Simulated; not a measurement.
# Au2Cr2S4, r2SCAN: a self-consistent calculation at fixed positions

Program: an electronic-structure code (development build), plane waves with its own PAW datasets. The cell is strained, with displaced atoms. It was generated, and needn't be a real material.

## Input

Lengths are in Å, energies in eV and positions fractional. Keys for the starting density, mixing and convergence are left out.

```yaml
crystal:
  lattice:
    - [5.199512, 3.050635, 0.09436]
    - [-1.670671, 2.942381, 0.017097]
    - [1.812538, 1.103258, 7.145937]
  atoms:
    - { symbol: Au, position: [0.16252, 0.010776, 0.514326] }
    - { symbol: Au, position: [0.668086, 0.52397, 0.488308] }
    - { symbol: Cr, position: [0.177345, 0.491203, 0.01847], spin: 3.0 }
    - { symbol: Cr, position: [0.685531, 0.993082, 0.010015], spin: 3.0 }
    - { symbol: S, position: [0.072229, 0.995586, 0.815934] }
    - { symbol: S, position: [0.552969, 0.464202, 0.832649] }
    - { symbol: S, position: [0.255171, 0.028919, 0.183063] }
    - { symbol: S, position: [0.755003, 0.518362, 0.194488] }
kpoints:
  mp_grid: { grid: [3, 5, 3], shift: [0.5, 0.0, 0.5] }
magnetization:
  spin_polarized: true
scf:
  occupations: { method: fermi_dirac }
hamiltonian:
  pseudopotentials: { kind: paw }
  xc: r2scan
basis:
  ecutwfc: 500
```

## Result

- Free energy: -36720.3470 eV per cell, -4590.0434 eV per atom (its zero depends on the PAW datasets)
- Energy extrapolated to zero smearing: -36720.3450 eV per cell
- Valence electrons: 90
- k-points at the start of the run: 23
- Spin: collinear
- Total spin moment of the cell: about 6.0 μB

Electrons near each atom are the smooth valence density's integral over a sphere (radii in Å: Au 1.40, Cr 1.40, S 1.32). The spheres may overlap, only waves up to 11 Å⁻¹ are summed, and the values aren't ionic charges. The spin moments are the program's own, from other spheres that don't overlap.

| Atom | Electrons | Spin moment, μB |
|---|---|---|
| Au 1 | 18.01 | 0.00 |
| Au 2 | 18.02 | 0.00 |
| Cr 3 | 13.74 | 2.45 |
| Cr 4 | 13.56 | 2.59 |
| S 5 | 5.72 | -0.01 |
| S 6 | 5.54 | -0.03 |
| S 7 | 5.69 | -0.03 |
| S 8 | 5.89 | -0.02 |

Long-wave Fourier components of the smooth valence density, as its integral over the cell times exp(-iG·r), in electrons:

| h k l | d, Å | Re | Im |
|---|---|---|---|
| 0 0 1 | 7.112 | -0.40 | -2.33 |
| 1 0 0 | 5.752 | 0.85 | 0.01 |
| 1 0 1 | 5.318 | 1.93 | 0.67 |
| 1 0 -1 | 3.933 | -2.41 | -1.21 |
| 0 0 2 | 3.556 | 37.9 | -3.36 |
| 1 0 2 | 3.535 | -4.60 | -2.48 |
| 0 1 0 | 3.383 | 0.16 | 0.11 |
| 0 1 1 | 3.067 | 0.37 | 1.28 |
| 0 1 -1 | 3.044 | -0.57 | -4.18 |
| 2 0 1 | 2.996 | 1.36 | 13.9 |
| 1 1 0 | 2.930 | 4.73 | -10.7 |
| 1 -1 0 | 2.902 | 11.6 | -8.51 |
| 1 1 1 | 2.877 | -17.5 | 40.0 |
| 2 0 0 | 2.876 | -24.2 | -36.5 |

This state isn't known to be the ground state.
